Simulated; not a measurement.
# Cs6Fe3F18Na3, PBE: a self-consistent calculation at fixed positions

Program: an electronic-structure code (development build), plane waves with its own PAW datasets. The cell is a slab in vacuum. It was generated, and needn't be a real material.

## Input

Lengths are in Å, energies in eV and positions fractional. Keys for the starting density, mixing and convergence are left out.

```yaml
crystal:
  lattice:
    - [6.182889, 0.0, 0.0]
    - [3.101241, -5.356156, 0.0]
    - [0.0, 0.0, 31.07024289]
  atoms:
    - { symbol: Cs, position: [0.37134, 0.370096, 0.31299621], spin: 0.0 }
    - { symbol: Cs, position: [0.704034, 0.706093, 0.47757428], spin: 0.0 }
    - { symbol: Cs, position: [0.0334, 0.031174, 0.64006624], spin: 0.0 }
    - { symbol: Cs, position: [0.041054, 0.032261, 0.3975233], spin: 0.0 }
    - { symbol: Cs, position: [0.380343, 0.365919, 0.55699411], spin: 0.0 }
    - { symbol: Cs, position: [0.692113, 0.711765, 0.72167374], spin: 0.0 }
    - { symbol: Fe, position: [0.041467, 0.028285, 0.27357366], spin: 4.0 }
    - { symbol: Fe, position: [0.37, 0.372353, 0.4356787], spin: -4.0 }
    - { symbol: Fe, position: [0.713372, 0.695563, 0.59968527], spin: 4.0 }
    - { symbol: F, position: [0.895442, 0.331274, 0.31072389], spin: 0.0 }
    - { symbol: F, position: [0.225918, 0.663776, 0.47393245], spin: 0.0 }
    - { symbol: F, position: [0.554527, 0.998882, 0.63521208], spin: 0.0 }
    - { symbol: F, position: [0.523276, 0.52336, 0.40063393], spin: 0.0 }
    - { symbol: F, position: [0.853133, 0.847803, 0.56420442], spin: 0.0 }
    - { symbol: F, position: [0.182456, 0.185729, 0.72642634], spin: 0.0 }
    - { symbol: F, position: [0.519522, 0.074092, 0.40066134], spin: 0.0 }
    - { symbol: F, position: [0.852471, 0.410868, 0.56399564], spin: 0.0 }
    - { symbol: F, position: [0.1841, 0.736364, 0.72536233], spin: 0.0 }
    - { symbol: F, position: [0.895813, 0.882563, 0.30938501], spin: 0.0 }
    - { symbol: F, position: [0.217483, 0.220372, 0.4738462], spin: 0.0 }
    - { symbol: F, position: [0.554984, 0.555734, 0.63521772], spin: 0.0 }
    - { symbol: F, position: [0.335145, 0.890507, 0.31086576], spin: 0.0 }
    - { symbol: F, position: [0.671254, 0.222396, 0.4733811], spin: 0.0 }
    - { symbol: F, position: [0.003341, 0.555931, 0.63500089], spin: 0.0 }
    - { symbol: F, position: [0.077143, 0.516344, 0.40022606], spin: 0.0 }
    - { symbol: F, position: [0.399838, 0.85525, 0.56289052], spin: 0.0 }
    - { symbol: F, position: [0.738024, 0.185326, 0.72617082], spin: 0.0 }
    - { symbol: Na, position: [0.705007, 0.700921, 0.35444361], spin: 0.0 }
    - { symbol: Na, position: [0.040851, 0.03349, 0.5174708], spin: 0.0 }
    - { symbol: Na, position: [0.371746, 0.363854, 0.68103322], spin: 0.0 }
kpoints:
  mp_grid: { grid: [4, 4, 1], shift: [0.0, 0.0, 0.0] }
magnetization:
  spin_polarized: true
scf:
  occupations: { method: fermi_dirac, width: 0.0182 }
hamiltonian:
  pseudopotentials: { kind: paw }
  xc: pbe
efield:
  axis: 3
  dipole_correction: true
  amplitude: 0.033
basis:
  ecutwfc: 420
```

## Result

- Free energy: -66495.5069 eV per cell, -2216.5169 eV per atom (its zero depends on the PAW datasets)
- Energy extrapolated to zero smearing: -66495.4958 eV per cell
- Valence electrons: 255
- k-points at the start of the run: 10
- Spin: collinear

Electrons near each atom are the smooth valence density's integral over a sphere (radii in Å: Cs 1.40, Fe 1.40, F 0.96, Na 1.40). The spheres may overlap, only waves up to 11 Å⁻¹ are summed, and the values aren't ionic charges. The spin moments are the program's own, from other spheres that don't overlap.

| Atom | Electrons | Spin moment, μB |
|---|---|---|
| Cs 1 | 6.70 | 0.00 |
| Cs 2 | 6.72 | 0.00 |
| Cs 3 | 6.72 | 0.00 |
| Cs 4 | 6.72 | 0.00 |
| Cs 5 | 6.72 | 0.00 |
| Cs 6 | 6.70 | 0.00 |
| Fe 7 | 15.41 | 3.02 |
| Fe 8 | 15.88 | -3.87 |
| Fe 9 | 16.10 | 3.76 |
| F 10 | 6.68 | 0.07 |
| F 11 | 6.70 | -0.12 |
| F 12 | 6.70 | 0.11 |
| F 13 | 6.71 | -0.11 |
| F 14 | 6.71 | 0.10 |
| F 15 | 6.49 | -0.43 |
| F 16 | 6.71 | -0.11 |
| F 17 | 6.72 | 0.11 |
| F 18 | 6.50 | -0.43 |
| F 19 | 6.69 | 0.08 |
| F 20 | 6.70 | -0.11 |
| F 21 | 6.70 | 0.12 |
| F 22 | 6.69 | 0.08 |
| F 23 | 6.70 | -0.12 |
| F 24 | 6.71 | 0.15 |
| F 25 | 6.71 | -0.12 |
| F 26 | 6.70 | 0.09 |
| F 27 | 6.50 | -0.43 |
| Na 28 | 8.25 | 0.00 |
| Na 29 | 8.27 | 0.00 |
| Na 30 | 8.26 | 0.00 |

Long-wave Fourier components of the smooth valence density, as the integral over the cell of the density times exp(-iG·r), in electrons:

| h k l | d, Å | Re | Im |
|---|---|---|---|
| 0 0 1 | 31.070 | -165 | 2.80 |
| 0 0 2 | 15.535 | 5.89 | -0.30 |
| 0 0 3 | 10.357 | 49.8 | -1.29 |
| 0 0 4 | 7.768 | -4.34 | -0.44 |
| 0 0 5 | 6.214 | -16.9 | -5.97 |
| 1 1 0 | 5.359 | 0.40 | -0.05 |
| 0 1 0 | 5.356 | 0.04 | 1.31 |
| 1 0 0 | 5.351 | 0.95 | -0.83 |
| 1 1 1 | 5.281 | 7.92 | -21.9 |
| 1 1 -1 | 5.281 | 9.15 | 11.9 |
| 0 1 1 | 5.278 | 0.99 | -15.1 |
| 0 1 -1 | 5.278 | 20.2 | 10.8 |
| 1 0 1 | 5.273 | -1.89 | -14.4 |
| 1 0 -1 | 5.273 | 20.9 | 11.8 |

This state isn't known to be the ground state.
